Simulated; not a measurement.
# Cu5Y, PBE +U: a self-consistent calculation at fixed positions

Program: an electronic-structure code (development build), plane waves with its own PAW datasets. The cell matches entry 2310320 of the Crystallography Open Database, at 1.006 times its volume per atom.

## Input

Lengths are in Å, energies in eV and positions fractional. Keys for the starting density, mixing and convergence are left out.

```yaml
crystal:
  lattice:
    - [4.99340287, 0.0, 0.0]
    - [-2.49670143, 4.32441312, 0.0]
    - [0.0, 0.0, 4.12476718]
  atoms:
    - { symbol: Cu, position: [0.3333, 0.6667, 0.0] }
    - { symbol: Cu, position: [0.6666, 0.3333, 0.0] }
    - { symbol: Cu, position: [0.5, 0.0, 0.5] }
    - { symbol: Cu, position: [0.5, 0.5, 0.5] }
    - { symbol: Cu, position: [0.0, 0.5, 0.5] }
    - { symbol: "Y", position: [0.0, 0.0, 0.0] }
kpoints:
  mp_grid: { grid: [4, 4, 5], shift: [0.0, 0.0, 0.0] }
magnetization:
  spin_polarized: true
scf:
  occupations: { method: fermi_dirac }
hamiltonian:
  pseudopotentials: { kind: paw }
  xc: pbe
  hubbard:
    projectors: all-electron-ortho-atomic
    sites: [{ species: Cu, l: d, u_eff: 3.56 }]
basis:
  ecutwfc: 420
```

## Result

- Free energy: -36973.8376 eV per cell, -6162.3063 eV per atom (its zero depends on the PAW datasets)
- Energy extrapolated to zero smearing: -36973.7620 eV per cell
- Valence electrons: 106
- k-points at the start of the run: 21
- Spin: collinear, with every site's spin moment under 0.01 μB

Electrons near each atom are the smooth valence density's integral over a sphere (radii in Å: Cu 1.40, Y 1.40). The spheres may overlap, only waves up to 11 Å⁻¹ are summed, and the values aren't ionic charges.

| Atom | Electrons |
|---|---|
| Cu 1 | 18.80 |
| Cu 2 | 18.80 |
| Cu 3 | 18.84 |
| Cu 4 | 18.84 |
| Cu 5 | 18.84 |
| Y 6 | 8.86 |

Long-wave Fourier components of the smooth valence density, as its integral over the cell times exp(-iG·r), in electrons:

| h k l | d, Å | Re | Im |
|---|---|---|---|
| 1 0 0 | 4.324 | -25.9 | -0.01 |
| 1 -1 0 | 4.324 | -25.9 | -0.01 |
| 0 1 0 | 4.324 | -25.9 | 0.00 |
| 0 0 1 | 4.125 | -9.28 | 0.00 |
| 1 0 1 | 2.985 | 5.18 | 0.00 |
| 1 0 -1 | 2.985 | 5.18 | 0.00 |
| 1 -1 1 | 2.985 | 5.18 | 0.00 |
| 1 -1 -1 | 2.985 | 5.18 | 0.00 |
| 0 1 1 | 2.985 | 5.19 | 0.00 |
| 0 1 -1 | 2.985 | 5.19 | 0.00 |
| 2 -1 0 | 2.497 | 17.3 | 0.02 |
| 1 -2 0 | 2.497 | 17.3 | 0.01 |
| 1 1 0 | 2.497 | 17.3 | 0.01 |
| 2 0 0 | 2.162 | 27.4 | -0.01 |

This state isn't known to be the ground state.
